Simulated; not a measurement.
# Bi4K4S8Tl, a composed functional: a self-consistent calculation at fixed positions

Program: an electronic-structure code (development build), plane waves with its own PAW datasets. The cell is a crystal's, with a point defect. It was generated, and needn't be a real material.

## Input

Lengths are in Å, energies in eV and positions fractional. Keys for the starting density, mixing and convergence are left out.

```yaml
crystal:
  lattice:
    - [4.156052, 7.257819, 0.022655]
    - [-4.144838, 7.251344, 0.011956]
    - [2.085698, 1.228534, 7.432765]
  atoms:
    - { symbol: Bi, position: [0.000899, 0.00991, 0.999637] }
    - { symbol: Bi, position: [0.994295, 0.508113, 0.005154] }
    - { symbol: Bi, position: [0.498686, 0.99749, 0.001262] }
    - { symbol: Bi, position: [0.500152, 0.498948, 0.006045] }
    - { symbol: K, position: [0.003536, 0.246676, 0.494319] }
    - { symbol: K, position: [0.001967, 0.747097, 0.507168] }
    - { symbol: K, position: [0.497571, 0.259003, 0.501522] }
    - { symbol: K, position: [0.497278, 0.751999, 0.50564] }
    - { symbol: S, position: [0.270545, 0.359617, 0.20694] }
    - { symbol: S, position: [0.259269, 0.869143, 0.208691] }
    - { symbol: S, position: [0.761693, 0.371856, 0.214479] }
    - { symbol: S, position: [0.767408, 0.866438, 0.213987] }
    - { symbol: S, position: [0.234048, 0.128917, 0.79285] }
    - { symbol: S, position: [0.235725, 0.638289, 0.7848] }
    - { symbol: S, position: [0.734391, 0.13498, 0.790068] }
    - { symbol: S, position: [0.73017, 0.634877, 0.784659] }
    - { symbol: Tl, position: [0.634562, 0.186054, 0.048786] }
kpoints:
  mp_grid: { grid: [3, 3, 3], shift: [0.0, 0.5, 0.0] }
magnetization:
  spin_polarized: false
scf:
  occupations: { method: gaussian, width: 0.0642 }
  lower_state_search: "off"
hamiltonian:
  pseudopotentials: { kind: paw }
  xc:
    exchange: { pbe: { weight: 1.0, kappa: 1.19, mu: 0.2293 } }
    correlation: pbe
basis:
  ecutwfc: 420
```

## Result

- Free energy: -74589.6063 eV per cell, -4387.6239 eV per atom (its zero depends on the PAW datasets)
- Energy extrapolated to zero smearing: -74589.5995 eV per cell
- Valence electrons: 157
- k-points at the start of the run: 14
- Spin: not polarised

Electrons near each atom are the smooth valence density's integral over a sphere (radii in Å: Bi 1.40, K 1.40, S 1.32, Tl 1.40). The spheres may overlap, only waves up to 11 Å⁻¹ are summed, and the values aren't ionic charges.

| Atom | Electrons |
|---|---|
| Bi 1 | 12.79 |
| Bi 2 | 12.61 |
| Bi 3 | 12.85 |
| Bi 4 | 12.93 |
| K 5 | 7.85 |
| K 6 | 7.85 |
| K 7 | 7.86 |
| K 8 | 7.85 |
| S 9 | 5.38 |
| S 10 | 5.25 |
| S 11 | 5.32 |
| S 12 | 5.30 |
| S 13 | 5.26 |
| S 14 | 5.25 |
| S 15 | 6.08 |
| S 16 | 5.24 |
| Tl 17 | 12.70 |

Long-wave Fourier components of the smooth valence density, as its integral over the cell times exp(-iG·r), in electrons:

| h k l | d, Å | Re | Im |
|---|---|---|---|
| 0 0 1 | 7.427 | 42.2 | -3.99 |
| 1 1 0 | 7.155 | 5.55 | 8.98 |
| 0 1 0 | 7.108 | 4.39 | -10.2 |
| 1 0 0 | 6.850 | -7.66 | 8.15 |
| 1 0 1 | 6.066 | -4.23 | 9.94 |
| 1 1 1 | 5.639 | 6.84 | 7.12 |
| 0 1 -1 | 5.601 | 8.60 | -9.08 |
| 1 1 -1 | 4.774 | 1.05 | 8.55 |
| 0 1 1 | 4.770 | 0.42 | -9.37 |
| 1 0 -1 | 4.398 | -8.26 | 5.24 |
| 1 2 0 | 4.176 | 8.94 | -3.43 |
| 2 1 1 | 4.031 | -9.41 | 0.33 |
| 2 1 0 | 4.019 | -8.92 | -3.39 |
| 1 -1 1 | 4.000 | -9.27 | -1.07 |

This state isn't known to be the ground state.
